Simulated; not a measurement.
# Zn2CaSb2, a composed functional: a self-consistent calculation at fixed positions

Program: an electronic-structure code (development build), plane waves with its own PAW datasets. The cell is disordered. It was generated, and needn't be a real material.

## Input

Lengths are in Å, energies in eV and positions fractional. Keys for the starting density, mixing and convergence are left out.

```yaml
crystal:
  lattice:
    - [5.241019, 0.065387, -0.11693]
    - [-0.033232, 5.987916, 0.173825]
    - [-0.547215, 0.343909, 4.480781]
  atoms:
    - { symbol: Zn, position: [0.973166, 0.109446, 0.91666] }
    - { symbol: Zn, position: [0.824692, 0.534622, 0.043931] }
    - { symbol: Ca, position: [0.464868, 0.325979, 0.51909] }
    - { symbol: Sb, position: [0.076827, 0.753293, 0.553363] }
    - { symbol: Sb, position: [0.494304, 0.919922, 0.087938] }
kpoints:
  mp_grid: { grid: [4, 3, 4], shift: [0.5, 0.5, 0.0] }
magnetization:
  spin_polarized: false
scf:
  occupations: { method: fermi_dirac }
  lower_state_search: "off"
hamiltonian:
  pseudopotentials: { kind: paw }
  xc: { exchange: { b88: 0.85, rpbe: 0.15 }, correlation: vwn5 }
basis:
  ecutwfc: 420
```

## Result

- Free energy: -21690.5179 eV per cell, -4338.1036 eV per atom (its zero depends on the PAW datasets)
- Energy extrapolated to zero smearing: -21690.4719 eV per cell
- Valence electrons: 64
- k-points at the start of the run: 24
- Spin: not polarised

Electrons near each atom are the smooth valence density's integral over a sphere (radii in Å: Zn 1.40, Ca 1.40, Sb 1.40). The spheres may overlap, only waves up to 11 Å⁻¹ are summed, and the values aren't ionic charges.

| Atom | Electrons |
|---|---|
| Zn 1 | 11.07 |
| Zn 2 | 11.10 |
| Ca 3 | 8.38 |
| Sb 4 | 13.05 |
| Sb 5 | 13.07 |

Long-wave Fourier components of the smooth valence density, as its integral over the cell times exp(-iG·r), in electrons:

| h k l | d, Å | Re | Im |
|---|---|---|---|
| 0 1 0 | 5.956 | 5.57 | 7.24 |
| 1 0 0 | 5.188 | 6.07 | 3.30 |
| 0 0 1 | 4.455 | 10.1 | 0.93 |
| 1 1 0 | 3.955 | -0.11 | -1.74 |
| 1 -1 0 | 3.871 | -6.24 | -11.8 |
| 0 1 1 | 3.767 | 11.5 | -2.10 |
| 1 0 -1 | 3.649 | -2.19 | 3.86 |
| 0 1 -1 | 3.397 | 4.15 | -4.10 |
| 1 -1 -1 | 3.217 | -3.95 | 6.61 |
| 1 0 1 | 3.163 | 3.90 | 24.0 |
| 1 1 -1 | 3.015 | -5.45 | -37.4 |
| 0 2 0 | 2.978 | 1.98 | 0.47 |
| 1 1 1 | 2.903 | -15.6 | -15.5 |
| 1 -1 1 | 2.696 | -3.81 | 17.7 |

This state isn't known to be the ground state.
